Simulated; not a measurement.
# Sb4Tb2Pd2, PBE: a self-consistent calculation at fixed positions

Program: an electronic-structure code (development build), plane waves with its own PAW datasets. The cell is a known structure type with other elements put in, then strained and with its atoms displaced. It was generated, and needn't be a real material.

## Input

Lengths are in Å, energies in eV and positions fractional. Keys for the starting density, mixing and convergence are left out.

```yaml
crystal:
  lattice:
    - [4.393476, 0.007168, -0.024773]
    - [0.007168, 4.430696, 0.00615]
    - [-0.054341, 0.01349, 9.743609]
  atoms:
    - { symbol: Sb, position: [0.744642, 0.246813, 0.502505] }
    - { symbol: Sb, position: [0.256543, 0.75092, 0.503362] }
    - { symbol: Sb, position: [0.245763, 0.256967, 0.657153] }
    - { symbol: Sb, position: [0.725881, 0.746011, 0.346427] }
    - { symbol: Tb, position: [0.246493, 0.224949, 0.26246] }
    - { symbol: Tb, position: [0.737651, 0.7422, 0.740969] }
    - { symbol: Pd, position: [0.752747, 0.263494, 0.005908] }
    - { symbol: Pd, position: [0.247108, 0.751402, 0.005829] }
kpoints:
  mp_grid: { grid: [4, 4, 2], shift: [0.5, 0.5, 0.0] }
magnetization:
  spin_polarized: false
scf:
  occupations: { method: fermi_dirac }
  lower_state_search: "off"
hamiltonian:
  pseudopotentials: { kind: paw }
  xc: pbe
basis:
  ecutwfc: 420
```

## Result

- Free energy: -59756.5117 eV per cell, -7469.5640 eV per atom (its zero depends on the PAW datasets)
- Energy extrapolated to zero smearing: -59755.6807 eV per cell
- Valence electrons: 134
- k-points at the start of the run: 16
- Spin: not polarised

Electrons near each atom are the smooth valence density's integral over a sphere (radii in Å: Sb 1.40, Tb 1.40, Pd 1.40). The spheres may overlap, only waves up to 11 Å⁻¹ are summed, and the values aren't ionic charges.

| Atom | Electrons |
|---|---|
| Sb 1 | 13.60 |
| Sb 2 | 13.61 |
| Sb 3 | 13.46 |
| Sb 4 | 13.45 |
| Tb 5 | 16.92 |
| Tb 6 | 16.93 |
| Pd 7 | 16.96 |
| Pd 8 | 16.96 |

Long-wave Fourier components of the smooth valence density, as its integral over the cell times exp(-iG·r), in electrons:

| h k l | d, Å | Re | Im |
|---|---|---|---|
| 0 0 1 | 9.743 | -11.9 | -0.55 |
| 0 0 2 | 4.872 | 15.0 | -2.27 |
| 0 1 0 | 4.431 | -0.01 | 0.23 |
| 1 0 0 | 4.393 | -2.59 | -0.17 |
| 0 1 1 | 4.037 | -10.9 | -2.91 |
| 0 1 -1 | 4.029 | 8.77 | 3.16 |
| 1 0 -1 | 4.022 | 12.1 | -0.01 |
| 1 0 1 | 3.988 | -7.79 | 0.32 |
| 0 1 2 | 3.282 | -15.8 | 0.85 |
| 1 0 -2 | 3.281 | 14.9 | 1.82 |
| 0 1 -2 | 3.273 | 12.2 | -0.40 |
| 0 0 3 | 3.248 | 29.4 | -2.48 |
| 1 0 2 | 3.244 | -13.1 | -1.01 |
| 1 1 0 | 3.125 | 0.36 | -6.19 |

This state isn't known to be the ground state.
